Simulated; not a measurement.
# Cu4CoRe2S6, r2SCAN +U: a self-consistent calculation at fixed positions

Program: an electronic-structure code (development build), plane waves with its own PAW datasets. The cell is a crystal's, with a point defect. It was generated, and needn't be a real material.

## Input

Lengths are in Å, energies in eV and positions fractional. Keys for the starting density, mixing and convergence are left out.

```yaml
crystal:
  lattice:
    - [0.019954, 5.464503, 0.02738]
    - [6.010375, -2.710339, -0.078646]
    - [1.380311, -0.037539, -8.275135]
  atoms:
    - { symbol: Cu, position: [0.813159, 0.288536, 0.065648] }
    - { symbol: Cu, position: [0.52071, 0.683443, 0.93843] }
    - { symbol: Cu, position: [0.398975, 0.433059, 0.356487] }
    - { symbol: Cu, position: [0.050981, 0.588166, 0.64154] }
    - { symbol: Co, position: [0.763743, 0.03824, 0.456272] }
    - { symbol: Re, position: [0.200584, 0.877077, 0.20328] }
    - { symbol: Re, position: [0.258172, 0.105245, 0.821367] }
    - { symbol: S, position: [0.94243, 0.006194, 0.002541] }
    - { symbol: S, position: [0.529816, 0.181142, 0.2735] }
    - { symbol: S, position: [0.398292, 0.881968, 0.714217] }
    - { symbol: S, position: [0.19047, 0.56593, 0.141341] }
    - { symbol: S, position: [0.710319, 0.439314, 0.828926] }
    - { symbol: S, position: [0.088271, 0.247426, 0.610384] }
kpoints:
  mp_grid: { grid: [4, 3, 2], shift: [0.0, 0.0, 0.5] }
magnetization:
  spin_polarized: false
scf:
  occupations: { method: cold, width: 0.1891 }
  lower_state_search: "off"
hamiltonian:
  pseudopotentials: { kind: paw }
  xc: r2scan
  hubbard:
    projectors: all-electron-ortho-atomic
    sites: [{ species: Cu, l: d, u: 5.67, j: 0.66 }]
basis:
  ecutwfc: 500
```

## Result

- Free energy: -58847.3003 eV per cell, -4526.7154 eV per atom (its zero depends on the PAW datasets)
- Energy extrapolated to zero smearing: -58847.3074 eV per cell
- Valence electrons: 159
- k-points at the start of the run: 12
- Spin: not polarised

Electrons near each atom are the smooth valence density's integral over a sphere (radii in Å: Cu 1.40, Co 1.39, Re 1.40, S 1.32). The spheres may overlap, only waves up to 11 Å⁻¹ are summed, and the values aren't ionic charges.

| Atom | Electrons |
|---|---|
| Cu 1 | 18.90 |
| Cu 2 | 18.47 |
| Cu 3 | 18.37 |
| Cu 4 | 18.55 |
| Co 5 | 16.21 |
| Re 6 | 13.64 |
| Re 7 | 13.90 |
| S 8 | 5.68 |
| S 9 | 5.64 |
| S 10 | 5.50 |
| S 11 | 5.63 |
| S 12 | 5.39 |
| S 13 | 5.52 |

Eigenvalues of the Hubbard occupation matrices (for one spin):

- Cu 1 3d: 0.97 0.98 0.98 0.99 0.99
- Cu 2 3d: 0.97 0.98 0.98 0.99 0.99
- Cu 3 3d: 0.98 0.98 0.99 0.99 0.99
- Cu 4 3d: 0.97 0.98 0.99 0.99 0.99

Long-wave Fourier components of the smooth valence density, as its integral over the cell times exp(-iG·r), in electrons:

| h k l | d, Å | Re | Im |
|---|---|---|---|
| 0 0 1 | 8.259 | 10.3 | -1.86 |
| 0 1 0 | 5.927 | -6.71 | -7.59 |
| 0 1 1 | 5.273 | -12.8 | 1.37 |
| 1 0 0 | 4.979 | -3.06 | -7.90 |
| 1 -1 0 | 4.946 | -13.0 | 12.5 |
| 0 1 -1 | 4.460 | 12.6 | 6.83 |
| 1 -1 -1 | 4.406 | -6.18 | -2.83 |
| 1 0 1 | 4.391 | -5.10 | 17.4 |
| 1 0 -1 | 4.148 | -12.2 | -3.94 |
| 0 0 2 | 4.130 | 6.76 | 4.11 |
| 1 -1 1 | 4.097 | 1.57 | -8.49 |
| 0 1 2 | 3.707 | 6.11 | 1.52 |
| 1 -1 -2 | 3.307 | 13.0 | -13.5 |
| 1 0 2 | 3.284 | 1.11 | -7.47 |

This state isn't known to be the ground state.
